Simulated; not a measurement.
# FeSnCu2S4, PBE0: a self-consistent calculation at fixed positions

Program: an electronic-structure code (development build), plane waves with its own PAW datasets. The cell matches entry 1011151 of the Crystallography Open Database, at 1.024 times its volume per atom.

## Input

Lengths are in Å, energies in eV and positions fractional. Keys for the starting density, mixing and convergence are left out.

```yaml
crystal:
  lattice:
    - [0.0, 5.502852, 0.0]
    - [5.502852, 0.0, 0.0]
    - [2.751426, 2.751426, -5.404586]
  atoms:
    - { symbol: Fe, position: [0.0, 0.0, 0.0] }
    - { symbol: Sn, position: [0.5, 0.5, 0.0] }
    - { symbol: Cu, position: [0.25, 0.75, 0.5] }
    - { symbol: Cu, position: [0.75, 0.25, 0.5] }
    - { symbol: S, position: [0.377, 0.377, 0.736] }
    - { symbol: S, position: [0.623, 0.113, 0.264] }
    - { symbol: S, position: [0.887, 0.887, 0.736] }
    - { symbol: S, position: [0.113, 0.623, 0.264] }
kpoints:
  mp_grid: { grid: [2, 2, 2], shift: [0, 0, 0] }
magnetization:
  spin_polarized: false
scf:
  occupations: { method: fermi_dirac }
hamiltonian:
  pseudopotentials: { kind: paw }
  xc: pbe0
basis:
  ecutwfc: 420
```

## Result

The hybrid ran on the mesh above. Its free energy and density were then corrected to a 4×4×4 mesh, by adding the change that a PBE run showed between the two meshes.

- Free energy: -27366.6646 eV per cell, -3420.8331 eV per atom (its zero depends on the PAW datasets)
- Valence electrons: 92
- k-points at the start of the run: 4
- Spin: not polarised

Electrons near each atom are the smooth valence density's integral over a sphere (radii in Å: Fe 1.40, Sn 1.40, Cu 1.40, S 1.32). The spheres may overlap, only waves up to 11 Å⁻¹ are summed, and the values aren't ionic charges.

| Atom | Electrons |
|---|---|
| Fe 1 | 15.43 |
| Sn 2 | 12.30 |
| Cu 3 | 18.73 |
| Cu 4 | 18.73 |
| S 5 | 5.42 |
| S 6 | 5.42 |
| S 7 | 5.42 |
| S 8 | 5.42 |

Long-wave Fourier components of the smooth valence density, as its integral over the cell times exp(-iG·r), in electrons:

| h k l | d, Å | Re | Im |
|---|---|---|---|
| 0 0 1 | 5.405 | -10.8 | 0.00 |
| 0 1 0 | 4.904 | 3.31 | 0.00 |
| 0 1 1 | 4.904 | 3.31 | 0.00 |
| 1 0 0 | 4.904 | 3.31 | 0.00 |
| 1 0 1 | 4.904 | 3.31 | 0.00 |
| 1 1 1 | 3.891 | -9.69 | 0.00 |
| 1 -1 0 | 3.891 | -9.69 | 0.00 |
| 1 1 0 | 3.158 | 50.0 | 11.4 |
| 1 1 2 | 3.158 | 50.0 | -11.4 |
| 1 -1 1 | 3.158 | 50.0 | 11.4 |
| 1 -1 -1 | 3.158 | 50.0 | -11.4 |
| 0 1 2 | 3.014 | 3.10 | 0.00 |
| 0 1 -1 | 3.014 | 3.10 | 0.00 |
| 1 0 2 | 3.014 | 3.10 | 0.00 |

This state isn't known to be the ground state.
